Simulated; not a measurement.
# Ge3Ag3Bi3, PBE with spin-orbit coupling: a self-consistent calculation at fixed positions

Program: an electronic-structure code (development build), plane waves with its own PAW datasets. The cell is a known structure type with other elements put in, then strained and with its atoms displaced. It was generated, and needn't be a real material.

## Input

Lengths are in Å, energies in eV and positions fractional. Keys for the starting density, mixing and convergence are left out.

```yaml
crystal:
  lattice:
    - [7.319692, 0.005958, 0.024524]
    - [-3.654686, 6.361918, 0.014771]
    - [0.01453, 0.018494, 4.308391]
  atoms:
    - { symbol: Ge, position: [0.330745, 0.660551, 0.99402] }
    - { symbol: Ge, position: [0.703929, 0.314023, 0.980361] }
    - { symbol: Ag, position: [0.247529, 0.999239, 0.034386] }
    - { symbol: Ag, position: [0.754094, 0.736816, 0.02398] }
    - { symbol: Ag, position: [0.99468, 0.253033, 0.958819] }
    - { symbol: Bi, position: [0.604773, 0.003846, 0.551564] }
    - { symbol: Bi, position: [0.397622, 0.411306, 0.498414] }
    - { symbol: Bi, position: [0.982307, 0.567185, 0.467043] }
    - { symbol: Ge, position: [0.988284, 0.992867, 0.470167] }
kpoints:
  mp_grid: { grid: [3, 3, 4], shift: [0.0, 0.5, 0.0] }
magnetization:
  noncollinear: true
  spin_orbit: true
scf:
  occupations: { method: fermi_dirac, width: 0.0583 }
hamiltonian:
  pseudopotentials: { kind: paw_fr }
  xc: pbe
basis:
  ecutwfc: 420
```

## Result

- Free energy: -72976.4978 eV per cell, -8108.4998 eV per atom (its zero depends on the PAW datasets)
- Energy extrapolated to zero smearing: -72976.4756 eV per cell
- Valence electrons: 144
- k-points at the start of the run: 19
- Spin: spinor wavefunctions, with every site's spin moment under 0.01 μB

Electrons near each atom are the smooth valence density's integral over a sphere (radii in Å: Ge 1.40, Ag 1.40, Bi 1.40). The spheres may overlap, only waves up to 11 Å⁻¹ are summed, and the values aren't ionic charges.

| Atom | Electrons |
|---|---|
| Ge 1 | 12.78 |
| Ge 2 | 12.97 |
| Ag 3 | 17.99 |
| Ag 4 | 18.01 |
| Ag 5 | 18.15 |
| Bi 6 | 12.89 |
| Bi 7 | 12.79 |
| Bi 8 | 12.85 |
| Ge 9 | 12.85 |

Long-wave Fourier components of the smooth valence density, as its integral over the cell times exp(-iG·r), in electrons:

| h k l | d, Å | Re | Im |
|---|---|---|---|
| 0 1 0 | 6.365 | 6.68 | -2.15 |
| 1 0 0 | 6.350 | 13.1 | 4.13 |
| 1 -1 0 | 6.341 | 4.66 | 3.64 |
| 0 0 1 | 4.308 | 25.4 | -0.89 |
| 1 1 0 | 3.674 | 5.17 | -10.9 |
| 1 -2 0 | 3.668 | 3.21 | -17.5 |
| 2 -1 0 | 3.660 | 4.51 | 1.88 |
| 0 1 1 | 3.582 | 7.15 | -0.27 |
| 1 0 1 | 3.582 | -2.36 | -3.33 |
| 1 -1 1 | 3.566 | -13.6 | -7.13 |
| 1 -1 -1 | 3.561 | 4.43 | 5.49 |
| 0 1 -1 | 3.554 | -7.85 | 1.39 |
| 1 0 -1 | 3.549 | 4.48 | 3.04 |
| 0 2 0 | 3.182 | 3.39 | -1.56 |

This state isn't known to be the ground state.
